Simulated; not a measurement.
# O4Rb2Al2, PBE0: a self-consistent calculation at fixed positions

Program: an electronic-structure code (development build), plane waves with its own PAW datasets. The cell is a known structure type with other elements put in, at an estimated volume. It was generated, and needn't be a real material.

## Input

Lengths are in Å, energies in eV and positions fractional. Keys for the starting density, mixing and convergence are left out.

```yaml
crystal:
  lattice:
    - [2.929724, 5.074427, 0.0]
    - [-2.929724, 5.074427, 0.0]
    - [-2.929724, 1.691472, 5.034821]
  atoms:
    - { symbol: O, position: [0.5, 0.5, 0.0] }
    - { symbol: O, position: [0.0, 0.5, 0.0] }
    - { symbol: O, position: [0.5, 0.0, 0.0] }
    - { symbol: O, position: [0.5, 0.0, 0.5] }
    - { symbol: Rb, position: [0.123, 0.754, 0.369] }
    - { symbol: Rb, position: [0.877, 0.246, 0.631] }
    - { symbol: Al, position: [0.381, 0.238, 0.143] }
    - { symbol: Al, position: [0.619, 0.762, 0.857] }
kpoints:
  mp_grid: { grid: [2, 3, 2], shift: [0, 0, 0] }
magnetization:
  spin_polarized: false
scf:
  occupations: { method: fermi_dirac }
hamiltonian:
  pseudopotentials: { kind: paw }
  xc: pbe0
basis:
  ecutwfc: 420
```

## Result

The hybrid ran on the mesh above. Its free energy and density were then corrected to a 4×4×4 mesh, by adding the change that a PBE run showed between the two meshes.

- Free energy: -9894.1680 eV per cell, -1236.7710 eV per atom (its zero depends on the PAW datasets)
- Valence electrons: 48
- k-points at the start of the run: 8
- Spin: not polarised

Electrons near each atom are the smooth valence density's integral over a sphere (radii in Å: O 0.95, Rb 1.40, Al 1.40). The spheres may overlap, only waves up to 11 Å⁻¹ are summed, and the values aren't ionic charges.

| Atom | Electrons |
|---|---|
| O 1 | 5.76 |
| O 2 | 5.76 |
| O 3 | 5.76 |
| O 4 | 5.79 |
| Rb 5 | 7.44 |
| Rb 6 | 7.44 |
| Al 7 | 3.63 |
| Al 8 | 3.63 |

Long-wave Fourier components of the smooth valence density, as the integral over the cell of the density times exp(-iG·r), in electrons:

| h k l | d, Å | Re | Im |
|---|---|---|---|
| 0 0 1 | 5.035 | 4.52 | 0.00 |
| 0 1 1 | 4.810 | -4.24 | 0.00 |
| 1 0 0 | 4.810 | -4.24 | 0.00 |
| 1 1 0 | 4.810 | -4.24 | 0.00 |
| 0 1 0 | 4.212 | 0.39 | 0.00 |
| 1 0 -1 | 4.212 | 0.39 | 0.00 |
| 1 1 1 | 4.212 | 0.39 | 0.00 |
| 0 1 2 | 3.029 | -9.10 | 0.00 |
| 1 0 1 | 3.029 | -9.10 | 0.00 |
| 1 1 -1 | 3.029 | -9.10 | 0.00 |
| 1 -1 -1 | 2.930 | 8.70 | 0.00 |
| 1 2 1 | 2.930 | 8.70 | 0.00 |
| 2 1 0 | 2.930 | 8.70 | 0.00 |
| 0 1 -1 | 2.596 | -13.1 | 0.00 |

This state isn't known to be the ground state.
